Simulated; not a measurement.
# Cd3Nb, a composed functional: a self-consistent calculation at fixed positions

Program: an electronic-structure code (development build), plane waves with its own PAW datasets. The cell is a slab in vacuum. It was generated, and needn't be a real material.

## Input

Lengths are in Å, energies in eV and positions fractional. Keys for the starting density, mixing and convergence are left out.

```yaml
crystal:
  lattice:
    - [4.138238, 0.0, 0.0]
    - [-0.455638, 4.201352, 0.0]
    - [0.0, 0.0, 19.4827522]
  atoms:
    - { symbol: Cd, position: [0.954928, 0.514082, 0.43628333] }
    - { symbol: Cd, position: [0.498041, 0.00562, 0.43966998] }
    - { symbol: Cd, position: [0.492156, 0.490403, 0.56371667] }
    - { symbol: Nb, position: [0.000704, 0.001128, 0.54571148] }
kpoints:
  mp_grid: { grid: [5, 4, 1], shift: [0.0, 0.0, 0.0] }
magnetization:
  spin_polarized: false
scf:
  occupations: { method: gaussian, width: 0.0639 }
  lower_state_search: "off"
hamiltonian:
  pseudopotentials: { kind: paw }
  xc:
    exchange: { pbe: { weight: 1.0, kappa: 1.142, mu: 0.1015 } }
    correlation: lda
efield:
  axis: 3
  dipole_correction: true
basis:
  ecutwfc: 420
```

## Result

- Free energy: -29150.1343 eV per cell, -7287.5336 eV per atom (its zero depends on the PAW datasets)
- Energy extrapolated to zero smearing: -29150.1294 eV per cell
- Valence electrons: 73
- k-points at the start of the run: 11
- Spin: not polarised

Electrons near each atom are the smooth valence density's integral over a sphere (radii in Å: Cd 1.40, Nb 1.40). The spheres may overlap, only waves up to 11 Å⁻¹ are summed, and the values aren't ionic charges.

| Atom | Electrons |
|---|---|
| Cd 1 | 18.81 |
| Cd 2 | 18.84 |
| Cd 3 | 18.85 |
| Nb 4 | 11.11 |

Long-wave Fourier components of the smooth valence density, as the integral over the cell of the density times exp(-iG·r), in electrons:

| h k l | d, Å | Re | Im |
|---|---|---|---|
| 0 0 1 | 19.483 | -67.1 | -3.68 |
| 0 0 2 | 9.741 | 50.7 | 6.55 |
| 0 0 3 | 6.494 | -28.1 | -8.02 |
| 0 0 4 | 4.871 | 4.09 | 7.85 |
| 0 1 0 | 4.201 | -6.99 | -0.19 |
| 1 0 0 | 4.114 | -7.70 | 3.42 |
| 0 1 1 | 4.107 | 6.68 | -3.30 |
| 0 1 -1 | 4.107 | 5.21 | 3.66 |
| 1 0 1 | 4.025 | 8.83 | -6.97 |
| 1 0 -1 | 4.025 | 4.88 | 0.73 |
| 0 0 5 | 3.897 | 16.7 | -6.18 |
| 0 1 2 | 3.858 | -4.41 | 6.06 |
| 0 1 -2 | 3.858 | -1.79 | -6.34 |
| 1 0 2 | 3.790 | -8.04 | 8.96 |

This state isn't known to be the ground state.
